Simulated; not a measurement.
# Se8Mo4, r2SCAN: a self-consistent calculation at fixed positions

Program: an electronic-structure code (development build), plane waves with its own PAW datasets. The cell is strained, with displaced atoms. It was generated, and needn't be a real material.

## Input

Lengths are in Å, energies in eV and positions fractional. Keys for the starting density, mixing and convergence are left out.

```yaml
crystal:
  lattice:
    - [4.934489, 2.767426, 0.043445]
    - [-3.263149, 5.488935, -0.090181]
    - [-1.55128, 0.858947, 6.295554]
  atoms:
    - { symbol: Se, position: [0.381312, 0.474998, 0.209333] }
    - { symbol: Se, position: [0.371837, 0.951374, 0.252331] }
    - { symbol: Se, position: [0.861862, 0.18684, 0.231644] }
    - { symbol: Se, position: [0.882514, 0.689198, 0.245777] }
    - { symbol: Mo, position: [0.183034, 0.242973, 0.992807] }
    - { symbol: Mo, position: [0.155748, 0.750744, 0.003313] }
    - { symbol: Mo, position: [0.644382, 0.992288, 0.021726] }
    - { symbol: Mo, position: [0.732815, 0.465417, 0.004986] }
    - { symbol: Se, position: [0.271962, 0.04464, 0.742834] }
    - { symbol: Se, position: [0.301894, 0.573672, 0.734455] }
    - { symbol: Se, position: [0.771737, 0.353246, 0.738288] }
    - { symbol: Se, position: [0.850924, 0.781188, 0.763215] }
kpoints:
  mp_grid: { grid: [3, 3, 3], shift: [0.0, 0.0, 0.0] }
magnetization:
  spin_polarized: false
scf:
  occupations: { method: fermi_dirac }
  lower_state_search: "off"
hamiltonian:
  pseudopotentials: { kind: paw }
  xc: r2scan
basis:
  ecutwfc: 500
```

## Result

- Free energy: -63695.4423 eV per cell, -5307.9535 eV per atom (its zero depends on the PAW datasets)
- Energy extrapolated to zero smearing: -63695.4127 eV per cell
- Valence electrons: 184
- k-points at the start of the run: 14
- Spin: not polarised

Electrons near each atom are the smooth valence density's integral over a sphere (radii in Å: Se 1.40, Mo 1.40). The spheres may overlap, only waves up to 11 Å⁻¹ are summed, and the values aren't ionic charges.

| Atom | Electrons |
|---|---|
| Se 1 | 15.53 |
| Se 2 | 15.54 |
| Se 3 | 15.84 |
| Se 4 | 15.51 |
| Mo 5 | 13.01 |
| Mo 6 | 13.59 |
| Mo 7 | 13.07 |
| Mo 8 | 13.74 |
| Se 9 | 15.37 |
| Se 10 | 15.15 |
| Se 11 | 15.61 |
| Se 12 | 15.61 |

Long-wave Fourier components of the smooth valence density, as the integral over the cell of the density times exp(-iG·r), in electrons:

| h k l | d, Å | Re | Im |
|---|---|---|---|
| 0 0 1 | 6.323 | 51.5 | -1.37 |
| 0 1 0 | 6.229 | -4.42 | 5.26 |
| 1 0 0 | 5.606 | 6.04 | -1.09 |
| 0 1 1 | 5.021 | -2.89 | -7.95 |
| 1 0 -1 | 4.502 | -1.72 | -3.51 |
| 1 1 0 | 4.176 | 3.26 | -2.83 |
| 1 -1 0 | 4.157 | -7.32 | -15.1 |
| 0 1 -1 | 4.019 | 0.77 | 3.56 |
| 1 -1 -1 | 3.945 | -13.6 | -5.63 |
| 1 0 1 | 3.942 | 6.42 | 5.85 |
| 1 1 1 | 3.564 | 0.77 | 4.22 |
| 1 1 -1 | 3.411 | -5.36 | 0.71 |
| 0 0 2 | 3.162 | -55.3 | -13.6 |
| 1 -1 1 | 3.139 | 9.55 | 2.25 |

This state isn't known to be the ground state.
